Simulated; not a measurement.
# Os6Pt2, a composed functional: a self-consistent calculation at fixed positions

Program: an electronic-structure code (development build), plane waves with its own PAW datasets. The cell is a known structure type with other elements put in, then strained and with its atoms displaced. It was generated, and needn't be a real material.

## Input

Lengths are in Å, energies in eV and positions fractional. Keys for the starting density, mixing and convergence are left out.

```yaml
crystal:
  lattice:
    - [4.938996, -0.01894, 0.049807]
    - [-0.01894, 4.930468, 0.040281]
    - [0.049807, 0.040281, 4.950582]
  atoms:
    - { symbol: Os, position: [0.256649, 0.012399, 0.504341] }
    - { symbol: Os, position: [0.479945, 0.756256, 0.039375] }
    - { symbol: Os, position: [0.747096, 0.995486, 0.503582] }
    - { symbol: Os, position: [0.504774, 0.270698, 0.998852] }
    - { symbol: Os, position: [0.003998, 0.490435, 0.722372] }
    - { symbol: Os, position: [0.016285, 0.486032, 0.263106] }
    - { symbol: Pt, position: [0.020493, 0.999694, 0.991489] }
    - { symbol: Pt, position: [0.491467, 0.525614, 0.490837] }
kpoints:
  mp_grid: { grid: [4, 4, 4], shift: [0.0, 0.5, 0.5] }
magnetization:
  spin_polarized: false
scf:
  occupations: { method: fermi_dirac, width: 0.0459 }
  lower_state_search: "off"
hamiltonian:
  pseudopotentials: { kind: paw }
  xc: { exchange: r2scan, correlation: pbe }
basis:
  ecutwfc: 500
```

## Result

- Free energy: -93436.5531 eV per cell, -11679.5691 eV per atom (its zero depends on the PAW datasets)
- Energy extrapolated to zero smearing: -93436.5235 eV per cell
- Valence electrons: 132
- k-points at the start of the run: 32
- Spin: not polarised

Electrons near each atom are the smooth valence density's integral over a sphere (radii in Å: Os 1.40, Pt 1.40). The spheres may overlap, only waves up to 11 Å⁻¹ are summed, and the values aren't ionic charges.

| Atom | Electrons |
|---|---|
| Os 1 | 15.05 |
| Os 2 | 15.08 |
| Os 3 | 14.96 |
| Os 4 | 14.96 |
| Os 5 | 15.06 |
| Os 6 | 15.11 |
| Pt 7 | 17.28 |
| Pt 8 | 17.45 |

Long-wave Fourier components of the smooth valence density, as its integral over the cell times exp(-iG·r), in electrons:

| h k l | d, Å | Re | Im |
|---|---|---|---|
| 0 0 1 | 4.949 | -3.63 | -2.62 |
| 1 0 0 | 4.938 | -0.83 | -5.52 |
| 0 1 0 | 4.930 | -0.95 | -0.03 |
| 1 0 1 | 3.532 | 0.90 | 1.99 |
| 0 1 1 | 3.522 | 7.82 | 0.38 |
| 1 -1 0 | 3.503 | 3.39 | 3.81 |
| 1 1 0 | 3.475 | 4.43 | -3.10 |
| 0 1 -1 | 3.465 | 2.86 | -3.33 |
| 1 0 -1 | 3.461 | 3.00 | -5.46 |
| 1 1 1 | 2.879 | 4.11 | -0.18 |
| 1 -1 1 | 2.863 | 4.80 | -3.87 |
| 1 -1 -1 | 2.856 | -1.84 | -4.50 |
| 1 1 -1 | 2.810 | 7.35 | 0.11 |
| 0 0 2 | 2.475 | 31.5 | -3.37 |

This state isn't known to be the ground state.
